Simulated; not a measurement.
# Ni2O8Ta4, r2SCAN: a self-consistent calculation at fixed positions

Program: an electronic-structure code (development build), plane waves with its own PAW datasets. The cell is a known structure type with other elements put in, at an estimated volume. It was generated, and needn't be a real material.

## Input

Lengths are in Å, energies in eV and positions fractional. Keys for the starting density, mixing and convergence are left out.

```yaml
crystal:
  lattice:
    - [0.0, 6.00091346, 0.0]
    - [6.00091346, 0.0, 0.0]
    - [3.00045623, 3.00045623, -4.42775732]
  atoms:
    - { symbol: Ni, position: [0.0, 0.0, 0.0] }
    - { symbol: Ni, position: [0.75, 0.25, 0.5] }
    - { symbol: O, position: [0.631, 0.392, 0.216] }
    - { symbol: O, position: [0.142, 0.403, 0.716] }
    - { symbol: O, position: [0.153, 0.392, 0.216] }
    - { symbol: O, position: [0.142, 0.881, 0.716] }
    - { symbol: O, position: [0.119, 0.858, 0.284] }
    - { symbol: O, position: [0.608, 0.369, 0.784] }
    - { symbol: O, position: [0.597, 0.858, 0.284] }
    - { symbol: O, position: [0.608, 0.847, 0.784] }
    - { symbol: Ta, position: [0.875, 0.625, 0.75] }
    - { symbol: Ta, position: [0.375, 0.625, 0.25] }
    - { symbol: Ta, position: [0.375, 0.625, 0.75] }
    - { symbol: Ta, position: [0.375, 0.125, 0.25] }
kpoints:
  mp_grid: { grid: [4, 4, 4], shift: [0.0, 0.0, 0.0] }
magnetization:
  spin_polarized: false
scf:
  occupations: { method: fermi_dirac, width: 0.1228 }
  lower_state_search: "off"
hamiltonian:
  pseudopotentials: { kind: paw }
  xc: r2scan
basis:
  ecutwfc: 500
```

## Result

- Free energy: -56021.5911 eV per cell, -4001.5422 eV per atom (its zero depends on the PAW datasets)
- Energy extrapolated to zero smearing: -56021.4113 eV per cell
- Valence electrons: 136
- k-points at the start of the run: 13
- Spin: not polarised

Electrons near each atom are the smooth valence density's integral over a sphere (radii in Å: Ni 1.38, O 0.95, Ta 1.40). The spheres may overlap, only waves up to 11 Å⁻¹ are summed, and the values aren't ionic charges.

| Atom | Electrons |
|---|---|
| Ni 1 | 17.78 |
| Ni 2 | 17.78 |
| O 3 | 5.84 |
| O 4 | 5.84 |
| O 5 | 5.84 |
| O 6 | 5.84 |
| O 7 | 5.84 |
| O 8 | 5.84 |
| O 9 | 5.84 |
| O 10 | 5.84 |
| Ta 11 | 11.76 |
| Ta 12 | 11.76 |
| Ta 13 | 11.76 |
| Ta 14 | 11.76 |

Long-wave Fourier components of the smooth valence density, as its integral over the cell times exp(-iG·r), in electrons:

| h k l | d, Å | Re | Im |
|---|---|---|---|
| 0 1 0 | 4.968 | -0.36 | 0.36 |
| 1 0 0 | 4.968 | -0.36 | -0.36 |
| 0 1 1 | 4.968 | -0.36 | -0.36 |
| 1 0 1 | 4.968 | -0.36 | 0.36 |
| 1 1 0 | 3.064 | 28.1 | 0.00 |
| 1 1 2 | 3.064 | 28.1 | 0.00 |
| 1 -1 1 | 3.064 | 28.1 | 0.00 |
| 1 -1 -1 | 3.064 | 28.1 | 0.00 |
| 0 2 1 | 3.001 | 27.6 | 0.00 |
| 2 0 1 | 3.001 | 27.6 | 0.00 |
| 0 1 -1 | 2.649 | 17.9 | 17.9 |
| 1 0 2 | 2.649 | 17.9 | 17.9 |
| 1 0 -1 | 2.649 | 17.9 | -17.9 |
| 0 1 2 | 2.649 | 17.9 | -17.9 |

This state isn't known to be the ground state.
